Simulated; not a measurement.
# Ge3La, a composed functional: a self-consistent calculation at fixed positions

Program: an electronic-structure code (development build), plane waves with its own PAW datasets. The cell is a known structure type with other elements put in, at an estimated volume. It was generated, and needn't be a real material.

## Input

Lengths are in Å, energies in eV and positions fractional. Keys for the starting density, mixing and convergence are left out.

```yaml
crystal:
  lattice:
    - [0.0, 4.11325, 0.0]
    - [4.11325, 0.0, 0.0]
    - [2.056625, 2.056625, -3.588317]
  atoms:
    - { symbol: Ge, position: [0.25, 0.75, 0.5] }
    - { symbol: Ge, position: [0.75, 0.25, 0.5] }
    - { symbol: La, position: [0.0, 0.0, 0.0] }
    - { symbol: Ge, position: [0.5, 0.5, 0.0] }
kpoints:
  mp_grid: { grid: [5, 5, 5], shift: [0.0, 0.0, 0.0] }
magnetization:
  spin_polarized: false
scf:
  occupations: { method: gaussian, width: 0.2433 }
  lower_state_search: "off"
hamiltonian:
  pseudopotentials: { kind: paw }
  xc: { exchange: { rpbe: 0.44, rpw86: 0.56 }, correlation: pbe }
basis:
  ecutwfc: 420
```

## Result

- Free energy: -19227.5693 eV per cell, -4806.8923 eV per atom (its zero depends on the PAW datasets)
- Energy extrapolated to zero smearing: -19227.5378 eV per cell
- Valence electrons: 53
- k-points at the start of the run: 18
- Spin: not polarised

Electrons near each atom are the smooth valence density's integral over a sphere (radii in Å: Ge 1.40, La 1.40). The spheres may overlap, only waves up to 11 Å⁻¹ are summed, and the values aren't ionic charges.

| Atom | Electrons |
|---|---|
| Ge 1 | 13.45 |
| Ge 2 | 13.45 |
| La 3 | 8.98 |
| Ge 4 | 13.32 |

Long-wave Fourier components of the smooth valence density, as its integral over the cell times exp(-iG·r), in electrons:

| h k l | d, Å | Re | Im |
|---|---|---|---|
| 0 0 1 | 3.588 | -5.23 | 0.00 |
| 0 1 0 | 3.569 | -5.25 | 0.00 |
| 0 1 1 | 3.569 | -5.25 | 0.00 |
| 1 0 0 | 3.569 | -5.25 | 0.00 |
| 1 0 1 | 3.569 | -5.25 | 0.00 |
| 1 1 1 | 2.909 | -5.75 | 0.00 |
| 1 -1 0 | 2.909 | -5.75 | 0.00 |
| 1 1 0 | 2.260 | 26.1 | 0.00 |
| 1 1 2 | 2.260 | 26.1 | 0.00 |
| 1 -1 1 | 2.260 | 26.1 | 0.00 |
| 1 -1 -1 | 2.260 | 26.1 | 0.00 |
| 0 1 2 | 2.068 | -5.97 | 0.00 |
| 0 1 -1 | 2.068 | -5.97 | 0.00 |
| 1 0 2 | 2.068 | -5.97 | 0.00 |

This state isn't known to be the ground state.
